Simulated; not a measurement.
# Au2TbSi2, PBE: a self-consistent calculation at fixed positions

Program: an electronic-structure code (development build), plane waves with its own PAW datasets. The cell is a known structure type with other elements put in, at an estimated volume. It was generated, and needn't be a real material.

## Input

Lengths are in Å, energies in eV and positions fractional. Keys for the starting density, mixing and convergence are left out.

```yaml
crystal:
  lattice:
    - [0.0, 4.273304, 0.0]
    - [4.273304, 0.0, 0.0]
    - [2.136652, 2.136652, -5.147817]
  atoms:
    - { symbol: Au, position: [0.75, 0.25, 0.5] }
    - { symbol: Au, position: [0.25, 0.75, 0.5] }
    - { symbol: Tb, position: [0.0, 0.0, 0.0] }
    - { symbol: Si, position: [0.375, 0.375, 0.25] }
    - { symbol: Si, position: [0.625, 0.625, 0.75] }
kpoints:
  mp_grid: { grid: [5, 5, 4], shift: [0.5, 0.5, 0.0] }
magnetization:
  spin_polarized: false
scf:
  occupations: { method: gaussian, width: 0.1458 }
  lower_state_search: "off"
hamiltonian:
  pseudopotentials: { kind: paw }
  xc: pbe
basis:
  ecutwfc: 420
```

## Result

- Free energy: -37511.3327 eV per cell, -7502.2665 eV per atom (its zero depends on the PAW datasets)
- Energy extrapolated to zero smearing: -37511.1137 eV per cell
- Valence electrons: 65
- k-points at the start of the run: 33
- Spin: not polarised

Electrons near each atom are the smooth valence density's integral over a sphere (radii in Å: Au 1.40, Tb 1.40, Si 1.40). The spheres may overlap, only waves up to 11 Å⁻¹ are summed, and the values aren't ionic charges.

| Atom | Electrons |
|---|---|
| Au 1 | 18.10 |
| Au 2 | 18.10 |
| Tb 3 | 16.81 |
| Si 4 | 3.57 |
| Si 5 | 3.57 |

Long-wave Fourier components of the smooth valence density, as its integral over the cell times exp(-iG·r), in electrons:

| h k l | d, Å | Re | Im |
|---|---|---|---|
| 0 0 1 | 5.148 | -16.2 | 0.00 |
| 0 1 0 | 3.947 | 11.2 | 0.00 |
| 0 1 1 | 3.947 | 11.2 | 0.00 |
| 1 0 0 | 3.947 | 11.2 | 0.00 |
| 1 0 1 | 3.947 | 11.2 | 0.00 |
| 1 1 1 | 3.022 | -9.73 | 0.00 |
| 1 -1 0 | 3.022 | -9.74 | 0.00 |
| 0 1 2 | 2.676 | 11.6 | 0.00 |
| 0 1 -1 | 2.676 | 11.6 | 0.00 |
| 1 0 2 | 2.676 | 11.6 | 0.00 |
| 1 0 -1 | 2.676 | 11.6 | 0.00 |
| 1 1 0 | 2.606 | 30.6 | 0.00 |
| 1 1 2 | 2.606 | 30.6 | 0.00 |
| 1 -1 1 | 2.606 | 30.6 | 0.00 |

This state isn't known to be the ground state.
